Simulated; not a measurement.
# PdRb2Cl6, LDA: a self-consistent calculation at fixed positions

Program: an electronic-structure code (development build), plane waves with its own PAW datasets. The cell is strained, with displaced atoms. It was generated, and needn't be a real material.

## Input

Lengths are in Å, energies in eV and positions fractional. Keys for the starting density, mixing and convergence are left out.

```yaml
crystal:
  lattice:
    - [-0.012802, 4.836233, 4.979047]
    - [4.95555, -0.076051, 5.042296]
    - [4.897144, 4.841076, -0.017644]
  atoms:
    - { symbol: Pd, position: [0.999001, 0.000419, 0.997977] }
    - { symbol: Rb, position: [0.22827, 0.268244, 0.248044] }
    - { symbol: Rb, position: [0.775359, 0.757937, 0.729692] }
    - { symbol: Cl, position: [0.77352, 0.230137, 0.20781] }
    - { symbol: Cl, position: [0.223454, 0.76922, 0.238043] }
    - { symbol: Cl, position: [0.241873, 0.78119, 0.768934] }
    - { symbol: Cl, position: [0.746643, 0.252398, 0.770721] }
    - { symbol: Cl, position: [0.253804, 0.227253, 0.744919] }
    - { symbol: Cl, position: [0.795646, 0.759594, 0.196665] }
kpoints:
  mp_grid: { grid: [3, 3, 3], shift: [0.5, 0.5, 0.5] }
magnetization:
  spin_polarized: false
scf:
  occupations: { method: fermi_dirac, width: 0.0203 }
  lower_state_search: "off"
hamiltonian:
  pseudopotentials: { kind: paw }
  xc: lda
basis:
  ecutwfc: 420
```

## Result

- Free energy: -19460.9304 eV per cell, -2162.3256 eV per atom (its zero depends on the PAW datasets)
- Energy extrapolated to zero smearing: -19460.9304 eV per cell
- Valence electrons: 78
- k-points at the start of the run: 14
- Spin: not polarised

Electrons near each atom are the smooth valence density's integral over a sphere (radii in Å: Pd 1.40, Rb 1.40, Cl 1.28). The spheres may overlap, only waves up to 11 Å⁻¹ are summed, and the values aren't ionic charges.

| Atom | Electrons |
|---|---|
| Pd 1 | 17.80 |
| Rb 2 | 7.43 |
| Rb 3 | 7.43 |
| Cl 4 | 6.28 |
| Cl 5 | 6.20 |
| Cl 6 | 6.25 |
| Cl 7 | 6.16 |
| Cl 8 | 6.13 |
| Cl 9 | 6.22 |

Long-wave Fourier components of the smooth valence density, as the integral over the cell of the density times exp(-iG·r), in electrons:

| h k l | d, Å | Re | Im |
|---|---|---|---|
| 0 1 0 | 5.783 | 18.9 | -0.10 |
| 0 0 1 | 5.692 | 19.9 | 0.64 |
| 1 0 0 | 5.686 | 21.1 | -0.17 |
| 1 1 1 | 5.664 | 20.0 | 0.30 |
| 1 1 0 | 5.019 | 13.3 | 1.86 |
| 0 1 1 | 4.932 | 13.2 | 1.31 |
| 1 0 1 | 4.876 | 13.0 | -0.61 |
| 1 2 1 | 3.534 | 14.9 | -2.03 |
| 0 1 -1 | 3.526 | 14.4 | -1.10 |
| 1 0 -1 | 3.502 | 15.0 | 3.81 |
| 1 -1 0 | 3.493 | 14.1 | -2.05 |
| 2 1 1 | 3.469 | 14.1 | -0.59 |
| 1 1 2 | 3.443 | 14.7 | 2.62 |
| 1 2 0 | 3.039 | 10.3 | 0.09 |

This state isn't known to be the ground state.
